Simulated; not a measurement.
# LaTe, HSE06 with spin-orbit coupling: a self-consistent calculation at fixed positions

Program: an electronic-structure code (development build), plane waves with its own PAW datasets. The cell is a known structure type with other elements put in, then strained and with its atoms displaced. It was generated, and needn't be a real material.

## Input

Lengths are in Å, energies in eV and positions fractional. Keys for the starting density, mixing and convergence are left out.

```yaml
crystal:
  lattice:
    - [0.074297, 3.260613, 3.29942]
    - [3.226414, 0.083102, 3.290615]
    - [3.311223, 3.336616, -0.001706]
  atoms:
    - { symbol: La, position: [0.976491, 0.992689, 0.93017] }
    - { symbol: Te, position: [0.44837, 0.518997, 0.482122] }
kpoints:
  mp_grid: { grid: [3, 3, 3], shift: [0, 0, 0] }
magnetization:
  noncollinear: true
  spin_orbit: true
scf:
  occupations: { method: fermi_dirac }
hamiltonian:
  pseudopotentials: { kind: paw_fr }
  xc: hse06
basis:
  ecutwfc: 420
```

## Result

The hybrid ran on the mesh above. Its free energy and density were then corrected to a 5×5×5 mesh, by adding the change that a PBE run showed between the two meshes.

- Free energy: -13238.5893 eV per cell, -6619.2947 eV per atom (its zero depends on the PAW datasets)
- Valence electrons: 27
- k-points at the start of the run: 14
- Spin: spinor wavefunctions, with every site's spin moment under 0.01 μB

Electrons near each atom are the smooth valence density's integral over a sphere (radii in Å: La 1.40, Te 1.40). The spheres may overlap, only waves up to 11 Å⁻¹ are summed, and the values aren't ionic charges.

| Atom | Electrons |
|---|---|
| La 1 | 8.15 |
| Te 2 | 14.27 |

Long-wave Fourier components of the smooth valence density, as its integral over the cell times exp(-iG·r), in electrons:

| h k l | d, Å | Re | Im |
|---|---|---|---|
| 0 0 1 | 3.829 | -6.23 | 1.12 |
| 1 1 1 | 3.826 | -6.29 | -0.23 |
| 1 0 0 | 3.709 | -5.22 | -2.76 |
| 0 1 0 | 3.696 | -5.66 | 1.57 |
| 1 1 0 | 3.296 | 14.4 | 2.95 |
| 1 0 1 | 3.254 | 12.8 | 6.73 |
| 0 1 1 | 3.229 | 13.9 | 1.99 |
| 1 1 2 | 2.350 | 7.78 | 5.09 |
| 2 1 1 | 2.318 | 7.39 | 5.91 |
| 0 1 -1 | 2.313 | 9.10 | -2.51 |
| 1 0 -1 | 2.310 | 9.15 | 0.88 |
| 1 2 1 | 2.303 | 8.74 | 2.79 |
| 1 -1 0 | 2.238 | 8.26 | 3.17 |
| 1 1 -1 | 1.991 | -4.49 | -0.92 |

This state isn't known to be the ground state.
